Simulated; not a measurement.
# Ag5Tb4, PBE: a self-consistent calculation at fixed positions

Program: an electronic-structure code (development build), plane waves with its own PAW datasets. The system is an isolated atom, molecule or cluster in a periodic box.

## Input

Lengths are in Å, energies in eV and positions fractional. Keys for the starting density, mixing and convergence are left out.

```yaml
crystal:
  lattice:
    - [14.749315, 0.0, 0.0]
    - [0.0, 14.456044, 0.0]
    - [0.0, 0.0, 14.778825]
  atoms:
    - { symbol: Ag, position: [0.530320755, 0.49644452, 0.440591845] }
    - { symbol: Tb, position: [0.410479971, 0.485201475, 0.287152671] }
    - { symbol: Tb, position: [0.717377252, 0.547055853, 0.40115311] }
    - { symbol: Tb, position: [0.48597323, 0.454184431, 0.604601109] }
    - { symbol: Ag, position: [0.683784549, 0.711643658, 0.282058416] }
    - { symbol: Ag, position: [0.557189304, 0.605770905, 0.717941584] }
    - { symbol: Ag, position: [0.637555056, 0.347333873, 0.68541568] }
    - { symbol: Ag, position: [0.381565479, 0.288356342, 0.593279567] }
    - { symbol: Tb, position: [0.282622748, 0.423841696, 0.479237178] }
kpoints:
  mp_grid: { grid: [1, 1, 1], shift: [0.0, 0.0, 0.0] }
magnetization:
  spin_polarized: false
scf:
  occupations: { method: fermi_dirac }
  lower_state_search: "off"
hamiltonian:
  pseudopotentials: { kind: paw }
  xc: pbe
total_charge: -1
basis:
  ecutwfc: 420
```

## Result

- Free energy: -77697.8415 eV per cell, -8633.0935 eV per atom (its zero depends on the PAW datasets)
- Energy extrapolated to zero smearing: -77695.9250 eV per cell
- Valence electrons: 172
- k-points at the start of the run: 1
- Spin: not polarised

Electrons near each atom are the smooth valence density's integral over a sphere (radii in Å: Ag 1.40, Tb 1.40). The spheres may overlap, only waves up to 11 Å⁻¹ are summed, and the values aren't ionic charges.

| Atom | Electrons |
|---|---|
| Ag 1 | 18.16 |
| Tb 2 | 16.83 |
| Tb 3 | 16.81 |
| Tb 4 | 16.91 |
| Ag 5 | 17.94 |
| Ag 6 | 17.94 |
| Ag 7 | 17.93 |
| Ag 8 | 18.01 |
| Tb 9 | 16.82 |

Long-wave Fourier components of the smooth valence density, as its integral over the cell times exp(-iG·r), in electrons:

| h k l | d, Å | Re | Im |
|---|---|---|---|
| 0 0 1 | 14.779 | -100 | 1.13 |
| 1 0 0 | 14.749 | -111 | 17.6 |
| 0 1 0 | 14.456 | -123 | -14.2 |
| 1 0 1 | 10.440 | 67.1 | -11.6 |
| 1 0 -1 | 10.440 | 57.2 | 18.8 |
| 0 1 1 | 10.334 | 110 | 27.3 |
| 0 1 -1 | 10.334 | 42.6 | 20.3 |
| 1 1 0 | 10.324 | 47.1 | 4.75 |
| 1 -1 0 | 10.324 | 118 | -20.3 |
| 1 1 1 | 8.463 | -34.1 | 10.7 |
| 1 1 -1 | 8.463 | -17.3 | -42.6 |
| 1 -1 1 | 8.463 | -48.4 | 2.96 |
| 1 -1 -1 | 8.463 | -89.8 | 30.8 |
| 0 0 2 | 7.389 | -14.0 | -5.42 |

This state isn't known to be the ground state.
